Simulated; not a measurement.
# Cu2Sc2C4, a composed functional: a self-consistent calculation at fixed positions

Program: an electronic-structure code (development build), plane waves with its own PAW datasets. The cell is a known structure type with other elements put in, at an estimated volume. It was generated, and needn't be a real material.

## Input

Lengths are in Å, energies in eV and positions fractional. Keys for the starting density, mixing and convergence are left out.

```yaml
crystal:
  lattice:
    - [1.592406, 2.758124, 0.0]
    - [-1.592406, 2.758124, 0.0]
    - [0.0, 0.0, 11.289833]
  atoms:
    - { symbol: Cu, position: [0.3333, 0.3334, 0.25] }
    - { symbol: Cu, position: [0.6666, 0.6667, 0.75] }
    - { symbol: Sc, position: [0.0, 0.0, 0.0] }
    - { symbol: Sc, position: [0.0, 0.0, 0.5] }
    - { symbol: C, position: [0.3333, 0.3334, 0.0895] }
    - { symbol: C, position: [0.6666, 0.6667, 0.5895] }
    - { symbol: C, position: [0.3333, 0.3334, 0.4105] }
    - { symbol: C, position: [0.6667, 0.6667, 0.9105] }
kpoints:
  mp_grid: { grid: [4, 4, 1], shift: [0, 0, 0] }
magnetization:
  spin_polarized: false
scf:
  occupations: { method: fermi_dirac }
hamiltonian:
  pseudopotentials: { kind: paw }
  xc:
    exchange: pbe
    correlation: pbe
    exx: { coeff: 0.191, omega: 0.27 }
basis:
  ecutwfc: 420
```

## Result

The hybrid ran on the mesh above. Its free energy and density were then corrected to a 6×6×2 mesh, by adding the change that a PBE run showed between the two meshes.

- Free energy: -18512.0836 eV per cell, -2314.0104 eV per atom (its zero depends on the PAW datasets)
- Valence electrons: 76
- k-points at the start of the run: 10
- Spin: not polarised

Electrons near each atom are the smooth valence density's integral over a sphere (radii in Å: Cu 1.40, Sc 1.40, C 1.06). The spheres may overlap, only waves up to 11 Å⁻¹ are summed, and the values aren't ionic charges.

| Atom | Electrons |
|---|---|
| Cu 1 | 19.08 |
| Cu 2 | 19.08 |
| Sc 3 | 10.58 |
| Sc 4 | 10.58 |
| C 5 | 3.75 |
| C 6 | 3.75 |
| C 7 | 3.75 |
| C 8 | 3.75 |

Long-wave Fourier components of the smooth valence density, as its integral over the cell times exp(-iG·r), in electrons:

| h k l | d, Å | Re | Im |
|---|---|---|---|
| 0 0 2 | 5.645 | -10.5 | 0.00 |
| 0 0 4 | 2.822 | 35.0 | 0.00 |
| 0 1 0 | 2.758 | -6.44 | 0.01 |
| 1 0 0 | 2.758 | -6.44 | -0.01 |
| 1 1 0 | 2.758 | -6.43 | 0.00 |
| 0 1 1 | 2.679 | -27.6 | 0.01 |
| 0 1 -1 | 2.679 | 27.6 | -0.01 |
| 1 0 1 | 2.679 | -27.6 | -0.01 |
| 1 0 -1 | 2.679 | 27.6 | 0.01 |
| 1 1 1 | 2.679 | 27.6 | 0.00 |
| 1 1 -1 | 2.679 | -27.6 | 0.00 |
| 0 1 2 | 2.478 | 22.2 | 0.00 |
| 0 1 -2 | 2.478 | 22.2 | 0.00 |
| 1 0 2 | 2.478 | 22.2 | 0.00 |

This state isn't known to be the ground state.
